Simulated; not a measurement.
# Be2O2, PBE: a self-consistent calculation at fixed positions

Program: an electronic-structure code (development build), plane waves with its own PAW datasets. The cell is strained, with displaced atoms. It was generated, and needn't be a real material.

## Input

Lengths are in Å, energies in eV and positions fractional. Keys for the starting density, mixing and convergence are left out.

```yaml
crystal:
  lattice:
    - [2.648201, -0.067312, 0.038465]
    - [-1.382394, 2.424797, -0.0466]
    - [0.062404, -0.051269, 4.477862]
  atoms:
    - { symbol: Be, position: [0.245748, 0.638499, 0.975444] }
    - { symbol: Be, position: [0.619624, 0.296987, 0.523826] }
    - { symbol: O, position: [0.346952, 0.715692, 0.374523] }
    - { symbol: O, position: [0.701797, 0.385192, 0.842698] }
kpoints:
  mp_grid: { grid: [8, 7, 4], shift: [0.5, 0.0, 0.5] }
magnetization:
  spin_polarized: false
scf:
  occupations: { method: fermi_dirac }
  lower_state_search: "off"
hamiltonian:
  pseudopotentials: { kind: paw }
  xc: pbe
basis:
  ecutwfc: 420
```

## Result

- Free energy: -1324.9427 eV per cell, -331.2357 eV per atom (its zero depends on the PAW datasets)
- Energy extrapolated to zero smearing: -1324.9427 eV per cell
- Valence electrons: 16
- k-points at the start of the run: 112
- Spin: not polarised

Electrons near each atom are the smooth valence density's integral over a sphere (radii in Å: Be 1.31, O 0.95). The spheres may overlap, only waves up to 11 Å⁻¹ are summed, and the values aren't ionic charges.

| Atom | Electrons |
|---|---|
| Be 1 | 4.38 |
| Be 2 | 5.02 |
| O 3 | 5.86 |
| O 4 | 6.05 |

Long-wave Fourier components of the smooth valence density, as the integral over the cell of the density times exp(-iG·r), in electrons:

| h k l | d, Å | Re | Im |
|---|---|---|---|
| 0 0 1 | 4.476 | -0.90 | 0.95 |
| 0 1 0 | 2.389 | -3.96 | 1.13 |
| 1 -1 0 | 2.364 | -4.46 | -0.82 |
| 1 0 0 | 2.267 | -3.26 | 0.53 |
| 0 0 2 | 2.238 | -1.09 | 6.88 |
| 0 1 -1 | 2.127 | -5.17 | -1.60 |
| 1 -1 1 | 2.122 | 5.12 | -2.79 |
| 0 1 1 | 2.088 | 3.12 | -4.86 |
| 1 -1 -1 | 2.060 | -3.38 | -3.48 |
| 1 0 1 | 2.033 | -3.49 | 3.81 |
| 1 0 -1 | 2.012 | 5.17 | 2.78 |
| 1 -1 2 | 1.655 | 0.61 | -1.55 |
| 0 1 -2 | 1.651 | 1.48 | 2.64 |
| 0 1 2 | 1.615 | -0.10 | -1.35 |

This state isn't known to be the ground state.
